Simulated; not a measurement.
# Si8Lu4Pt8, a composed functional: a self-consistent calculation at fixed positions

Program: an electronic-structure code (development build), plane waves with its own PAW datasets. The cell is strained, with displaced atoms. It was generated, and needn't be a real material.

## Input

Lengths are in Å, energies in eV and positions fractional. Keys for the starting density, mixing and convergence are left out.

```yaml
crystal:
  lattice:
    - [-2.196531, 6.503751, 5.138208]
    - [6.22998, -2.08642, 4.889289]
    - [2.10385, 1.993739, -4.961089]
  atoms:
    - { symbol: Si, position: [0.181347, 0.219133, 0.630604] }
    - { symbol: Si, position: [0.166378, 0.724886, 0.169963] }
    - { symbol: Si, position: [0.705623, 0.188792, 0.154992] }
    - { symbol: Si, position: [0.696211, 0.712126, 0.622968] }
    - { symbol: Si, position: [0.319751, 0.293173, 0.37664] }
    - { symbol: Si, position: [0.328786, 0.805866, 0.868854] }
    - { symbol: Si, position: [0.807382, 0.342978, 0.971615] }
    - { symbol: Si, position: [0.811974, 0.777287, 0.317495] }
    - { symbol: Lu, position: [0.960662, 0.987364, 0.966457] }
    - { symbol: Lu, position: [0.984483, 0.468802, 0.437145] }
    - { symbol: Lu, position: [0.494796, 0.972763, 0.448645] }
    - { symbol: Lu, position: [0.467744, 0.498216, 0.003361] }
    - { symbol: Pt, position: [0.373632, 0.112167, 0.047815] }
    - { symbol: Pt, position: [0.347664, 0.627343, 0.48848] }
    - { symbol: Pt, position: [0.837157, 0.129126, 0.441166] }
    - { symbol: Pt, position: [0.877085, 0.64378, 0.987772] }
    - { symbol: Pt, position: [0.144068, 0.380906, 0.030421] }
    - { symbol: Pt, position: [0.163491, 0.932736, 0.518327] }
    - { symbol: Pt, position: [0.629083, 0.38306, 0.464709] }
    - { symbol: Pt, position: [0.604042, 0.882575, 0.987867] }
kpoints:
  mp_grid: { grid: [3, 3, 4], shift: [0.5, 0.0, 0.5] }
magnetization:
  spin_polarized: false
scf:
  occupations: { method: gaussian, width: 0.1093 }
  lower_state_search: "off"
hamiltonian:
  pseudopotentials: { kind: paw }
  xc: { exchange: r2scan, correlation: pbe }
basis:
  ecutwfc: 500
```

## Result

- Free energy: -164367.9988 eV per cell, -8218.3999 eV per atom (its zero depends on the PAW datasets)
- Energy extrapolated to zero smearing: -164367.9677 eV per cell
- Valence electrons: 276
- k-points at the start of the run: 18
- Spin: not polarised

Electrons near each atom are the smooth valence density's integral over a sphere (radii in Å: Si 1.40, Lu 1.40, Pt 1.40). The spheres may overlap, only waves up to 11 Å⁻¹ are summed, and the values aren't ionic charges.

| Atom | Electrons |
|---|---|
| Si 1 | 3.93 |
| Si 2 | 4.15 |
| Si 3 | 5.60 |
| Si 4 | 3.69 |
| Si 5 | 4.03 |
| Si 6 | 4.17 |
| Si 7 | 3.69 |
| Si 8 | 3.89 |
| Lu 9 | 22.74 |
| Lu 10 | 22.96 |
| Lu 11 | 22.81 |
| Lu 12 | 22.74 |
| Pt 13 | 17.38 |
| Pt 14 | 17.32 |
| Pt 15 | 17.51 |
| Pt 16 | 17.52 |
| Pt 17 | 17.22 |
| Pt 18 | 17.42 |
| Pt 19 | 17.21 |
| Pt 20 | 17.42 |

Long-wave Fourier components of the smooth valence density, as its integral over the cell times exp(-iG·r), in electrons:

| h k l | d, Å | Re | Im |
|---|---|---|---|
| 1 0 0 | 7.933 | -6.27 | -1.59 |
| 0 1 0 | 7.642 | 4.75 | -0.77 |
| 1 -1 0 | 6.011 | -6.10 | 11.3 |
| 1 0 -1 | 5.238 | 0.04 | -2.93 |
| 0 1 -1 | 5.129 | 12.7 | 1.35 |
| 1 1 0 | 5.106 | -4.23 | -2.34 |
| 0 0 1 | 5.029 | 3.13 | -26.7 |
| 1 1 -1 | 4.984 | -29.6 | 12.2 |
| 2 0 0 | 3.966 | 46.4 | 22.8 |
| 2 0 -1 | 3.918 | 10.3 | 21.2 |
| 1 -1 -1 | 3.866 | 65.1 | -16.5 |
| 1 -1 1 | 3.848 | 69.3 | 23.2 |
| 0 2 0 | 3.821 | 72.8 | 15.8 |
| 2 -1 0 | 3.780 | 4.43 | -6.04 |

This state isn't known to be the ground state.
